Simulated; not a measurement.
# Se2IK, a composed functional: a self-consistent calculation at fixed positions

Program: an electronic-structure code (development build), plane waves with its own PAW datasets. The cell is a known structure type with other elements put in, at an estimated volume. It was generated, and needn't be a real material.

## Input

Lengths are in Å, energies in eV and positions fractional. Keys for the starting density, mixing and convergence are left out.

```yaml
crystal:
  lattice:
    - [0.0, 4.203969, 0.0]
    - [3.641092, -2.101985, 0.0]
    - [-1.211953, 2.101985, -8.175466]
  atoms:
    - { symbol: Se, position: [0.77273, 0.72715, 0.18169] }
    - { symbol: Se, position: [0.22727, 0.27285, 0.81831] }
    - { symbol: I, position: [0.5, 0.0, 0.0] }
    - { symbol: K, position: [0.0, 0.5, 0.5] }
kpoints:
  mp_grid: { grid: [5, 5, 3], shift: [0.5, 0.5, 0.5] }
magnetization:
  spin_polarized: false
scf:
  occupations: { method: fermi_dirac, width: 0.0547 }
  lower_state_search: "off"
hamiltonian:
  pseudopotentials: { kind: paw }
  xc: { exchange: { b88: 0.89, rpw86: 0.11 }, correlation: pbesol }
basis:
  ecutwfc: 420
```

## Result

- Free energy: -20073.1095 eV per cell, -5018.2774 eV per atom (its zero depends on the PAW datasets)
- Energy extrapolated to zero smearing: -20073.0910 eV per cell
- Valence electrons: 58
- k-points at the start of the run: 38
- Spin: not polarised

Electrons near each atom are the smooth valence density's integral over a sphere (radii in Å: Se 1.40, I 1.40, K 1.40). The spheres may overlap, only waves up to 11 Å⁻¹ are summed, and the values aren't ionic charges.

| Atom | Electrons |
|---|---|
| Se 1 | 14.94 |
| Se 2 | 14.94 |
| I 3 | 14.94 |
| K 4 | 7.79 |

Long-wave Fourier components of the smooth valence density, as its integral over the cell times exp(-iG·r), in electrons:

| h k l | d, Å | Re | Im |
|---|---|---|---|
| 0 0 1 | 8.175 | 20.1 | 0.00 |
| 0 0 2 | 4.088 | 1.71 | 0.00 |
| 0 1 0 | 3.602 | 2.20 | 0.00 |
| 1 0 0 | 3.601 | -2.21 | 0.00 |
| 1 -1 1 | 3.601 | -2.23 | 0.00 |
| 1 -1 0 | 3.490 | 5.90 | 0.00 |
| 1 0 1 | 3.490 | 5.91 | 0.00 |
| 0 1 -1 | 3.490 | -5.92 | 0.00 |
| 0 1 1 | 3.131 | 34.5 | 0.00 |
| 1 0 -1 | 3.130 | -34.5 | 0.00 |
| 1 -1 2 | 3.130 | -34.5 | 0.00 |
| 1 0 2 | 2.924 | 9.14 | 0.00 |
| 1 -1 -1 | 2.924 | 9.10 | 0.00 |
| 0 1 -2 | 2.923 | -9.13 | 0.00 |

This state isn't known to be the ground state.
